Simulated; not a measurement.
# Mn2W2O8, PBE +U: a self-consistent calculation at fixed positions

Program: an electronic-structure code (development build), plane waves with its own PAW datasets. The cell matches entry 9013907 of the Crystallography Open Database, at 1.007 times its volume per atom.

## Input

Lengths are in Å, energies in eV and positions fractional. Keys for the starting density, mixing and convergence are left out.

```yaml
crystal:
  lattice:
    - [4.84079983, 0.0, 0.0]
    - [0.0, 5.77317998, 0.0]
    - [-0.09958217, 0.0, 5.00417432]
  atoms:
    - { symbol: Mn, position: [0.5, 0.6856, 0.25], spin: 4.5 }
    - { symbol: Mn, position: [0.5, 0.3144, 0.75], spin: -4.5 }
    - { symbol: W, position: [0.0, 0.18, 0.25], spin: 1.0 }
    - { symbol: W, position: [0.0, 0.82, 0.75], spin: -1.0 }
    - { symbol: O, position: [0.211, 0.102, 0.943] }
    - { symbol: O, position: [0.789, 0.102, 0.557] }
    - { symbol: O, position: [0.789, 0.898, 0.057] }
    - { symbol: O, position: [0.211, 0.898, 0.443] }
    - { symbol: O, position: [0.25, 0.374, 0.393] }
    - { symbol: O, position: [0.75, 0.374, 0.107] }
    - { symbol: O, position: [0.75, 0.626, 0.607] }
    - { symbol: O, position: [0.25, 0.626, 0.893] }
kpoints:
  mp_grid: { grid: [4, 3, 4], shift: [0.0, 0.5, 0.5] }
magnetization:
  spin_polarized: true
scf:
  occupations: { method: gaussian, width: 0.2801 }
hamiltonian:
  pseudopotentials: { kind: paw }
  xc: pbe
  hubbard:
    projectors: all-electron-ortho-atomic
    sites: [{ species: Mn, l: d, u_eff: 2.53 }]
basis:
  ecutwfc: 420
```

## Result

- Free energy: -33109.6415 eV per cell, -2759.1368 eV per atom (its zero depends on the PAW datasets)
- Energy extrapolated to zero smearing: -33109.6415 eV per cell
- Valence electrons: 106
- k-points at the start of the run: 16
- Spin: collinear
- Total spin moment of the cell: about 0.0 μB

Electrons near each atom are the smooth valence density's integral over a sphere (radii in Å: Mn 1.40, W 1.40, O 0.95). The spheres may overlap, only waves up to 11 Å⁻¹ are summed, and the values aren't ionic charges. The spin moments are the program's own, from other spheres that don't overlap.

| Atom | Electrons | Spin moment, μB |
|---|---|---|
| Mn 1 | 14.06 | 4.13 |
| Mn 2 | 14.06 | -4.13 |
| W 3 | 13.63 | -0.02 |
| W 4 | 13.63 | 0.02 |
| O 5 | 5.79 | -0.01 |
| O 6 | 5.79 | -0.01 |
| O 7 | 5.79 | 0.01 |
| O 8 | 5.79 | 0.01 |
| O 9 | 5.79 | 0.00 |
| O 10 | 5.79 | 0.00 |
| O 11 | 5.79 | 0.00 |
| O 12 | 5.79 | 0.00 |

Long-wave Fourier components of the smooth valence density, as its integral over the cell times exp(-iG·r), in electrons:

| h k l | d, Å | Re | Im |
|---|---|---|---|
| 0 1 0 | 5.773 | 1.42 | 0.00 |
| 1 0 0 | 4.840 | 0.77 | 0.00 |
| 0 1 1 | 3.781 | 0.56 | 0.00 |
| 0 1 -1 | 3.781 | -0.56 | 0.00 |
| 1 1 0 | 3.709 | 20.2 | 0.00 |
| 1 -1 0 | 3.709 | 20.2 | 0.00 |
| 1 1 -1 | 3.002 | 31.1 | 0.00 |
| 1 -1 -1 | 3.002 | -31.1 | 0.00 |
| 1 1 1 | 2.958 | -30.3 | 0.00 |
| 1 -1 1 | 2.958 | 30.3 | 0.00 |
| 0 2 0 | 2.887 | -17.9 | 0.00 |
| 0 0 2 | 2.502 | -14.4 | 0.00 |
| 0 2 1 | 2.500 | -7.11 | 0.00 |
| 0 2 -1 | 2.500 | 7.11 | 0.00 |

This state isn't known to be the ground state.
